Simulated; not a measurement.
# GaHGeCa, BLYP: a self-consistent calculation at fixed positions

Program: an electronic-structure code (development build), plane waves with its own PAW datasets. The cell matches entry 4124018 of the Crystallography Open Database, at 1.002 times its volume per atom.

## Input

Lengths are in Å, energies in eV and positions fractional. Keys for the starting density, mixing and convergence are left out.

```yaml
crystal:
  lattice:
    - [2.076456, 3.596522, 0.0]
    - [-2.076456, 3.596522, 0.0]
    - [0.0, 0.0, 4.801826]
  atoms:
    - { symbol: Ga, position: [0.6667, 0.6666, 0.5652] }
    - { symbol: H, position: [0.6667, 0.6666, 0.9293] }
    - { symbol: Ge, position: [0.3333, 0.3334, 0.4243] }
    - { symbol: Ca, position: [0.0, 0.0, 0.0] }
kpoints:
  mp_grid: { grid: [5, 5, 4], shift: [0.0, 0.0, 0.0] }
magnetization:
  spin_polarized: false
scf:
  occupations: { method: fermi_dirac }
  lower_state_search: "off"
hamiltonian:
  pseudopotentials: { kind: paw }
  xc: blyp
basis:
  ecutwfc: 420
```

## Result

- Free energy: -9938.2333 eV per cell, -2484.5583 eV per atom (its zero depends on the PAW datasets)
- Energy extrapolated to zero smearing: -9938.2317 eV per cell
- Valence electrons: 38
- k-points at the start of the run: 33
- Spin: not polarised

Electrons near each atom are the smooth valence density's integral over a sphere (radii in Å: Ga 1.40, H 0.66, Ge 1.40, Ca 1.40). The spheres may overlap, only waves up to 11 Å⁻¹ are summed, and the values aren't ionic charges.

| Atom | Electrons |
|---|---|
| Ga 1 | 12.32 |
| H 2 | 0.69 |
| Ge 3 | 13.16 |
| Ca 4 | 8.45 |

Long-wave Fourier components of the smooth valence density, as its integral over the cell times exp(-iG·r), in electrons:

| h k l | d, Å | Re | Im |
|---|---|---|---|
| 0 0 1 | 4.802 | -12.4 | -0.71 |
| 0 1 0 | 3.596 | -4.41 | 0.01 |
| 1 0 0 | 3.596 | -4.40 | 0.01 |
| 1 1 0 | 3.596 | -4.40 | -0.01 |
| 0 1 1 | 2.879 | 6.26 | 1.05 |
| 0 1 -1 | 2.879 | 20.5 | 0.52 |
| 1 0 1 | 2.879 | 6.25 | 1.05 |
| 1 0 -1 | 2.879 | 20.5 | 0.52 |
| 1 1 1 | 2.879 | 20.5 | -0.52 |
| 1 1 -1 | 2.879 | 6.25 | -1.05 |
| 0 0 2 | 2.401 | 15.2 | 1.45 |
| 1 2 0 | 2.076 | 18.9 | 0.00 |
| 1 -1 0 | 2.076 | 18.9 | 0.00 |
| 2 1 0 | 2.076 | 18.9 | 0.00 |

This state isn't known to be the ground state.
